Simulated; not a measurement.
# PdO2Ni, ωPBEh: a self-consistent calculation at fixed positions

Program: an electronic-structure code (development build), plane waves with its own PAW datasets. The cell is a known structure type with other elements put in, at an estimated volume. It was generated, and needn't be a real material.

## Input

Lengths are in Å, energies in eV and positions fractional. Keys for the starting density, mixing and convergence are left out.

```yaml
crystal:
  lattice:
    - [2.89839, 0.0, 0.0]
    - [-1.449195, 2.510081, 0.0]
    - [-1.449195, 0.836691, 5.909764]
  atoms:
    - { symbol: Pd, position: [0.0, 0.0, 0.0], spin: 1.0 }
    - { symbol: O, position: [0.1112, 0.8888, 0.3336] }
    - { symbol: O, position: [0.8888, 0.1112, 0.6664] }
    - { symbol: Ni, position: [0.5, 0.5, 0.5], spin: 2.0 }
kpoints:
  mp_grid: { grid: [7, 7, 3], shift: [0, 0, 0] }
magnetization:
  spin_polarized: true
scf:
  occupations: { method: gaussian, width: 0.0585 }
hamiltonian:
  pseudopotentials: { kind: paw }
  xc: wpbeh
basis:
  ecutwfc: 420
```

## Result

- Free energy: -13944.3535 eV per cell, -3486.0884 eV per atom (its zero depends on the PAW datasets)
- Energy extrapolated to zero smearing: -13944.3532 eV per cell
- Valence electrons: 48
- k-points at the start of the run: 44
- Spin: collinear
- Total spin moment of the cell: about 1.2 μB

Electrons near each atom are the smooth valence density's integral over a sphere (radii in Å: Pd 1.40, O 0.95, Ni 1.38). The spheres may overlap, only waves up to 11 Å⁻¹ are summed, and the values aren't ionic charges. The spin moments are the program's own, from other spheres that don't overlap.

| Atom | Electrons | Spin moment, μB |
|---|---|---|
| Pd 1 | 17.41 | 0.00 |
| O 2 | 5.75 | -0.06 |
| O 3 | 5.75 | -0.06 |
| Ni 4 | 18.46 | 1.29 |

Long-wave Fourier components of the smooth valence density, as its integral over the cell times exp(-iG·r), in electrons:

| h k l | d, Å | Re | Im |
|---|---|---|---|
| 0 0 1 | 5.910 | -6.20 | 0.00 |
| 0 0 2 | 2.955 | 20.4 | 0.00 |
| 0 1 0 | 2.485 | 3.41 | 0.00 |
| 1 0 0 | 2.485 | 3.41 | 0.00 |
| 1 -1 -1 | 2.485 | 3.41 | 0.00 |
| 0 1 1 | 2.415 | 22.7 | 0.00 |
| 1 0 -1 | 2.415 | 22.7 | 0.00 |
| 1 -1 0 | 2.415 | 22.7 | 0.00 |
| 0 1 -1 | 2.184 | 13.2 | 0.00 |
| 1 0 1 | 2.184 | 13.2 | 0.00 |
| 1 -1 -2 | 2.184 | 13.2 | 0.00 |
| 0 1 2 | 2.049 | -8.78 | 0.00 |
| 1 -1 1 | 2.049 | -8.79 | 0.00 |
| 1 0 -2 | 2.049 | -8.78 | 0.00 |

This state isn't known to be the ground state.
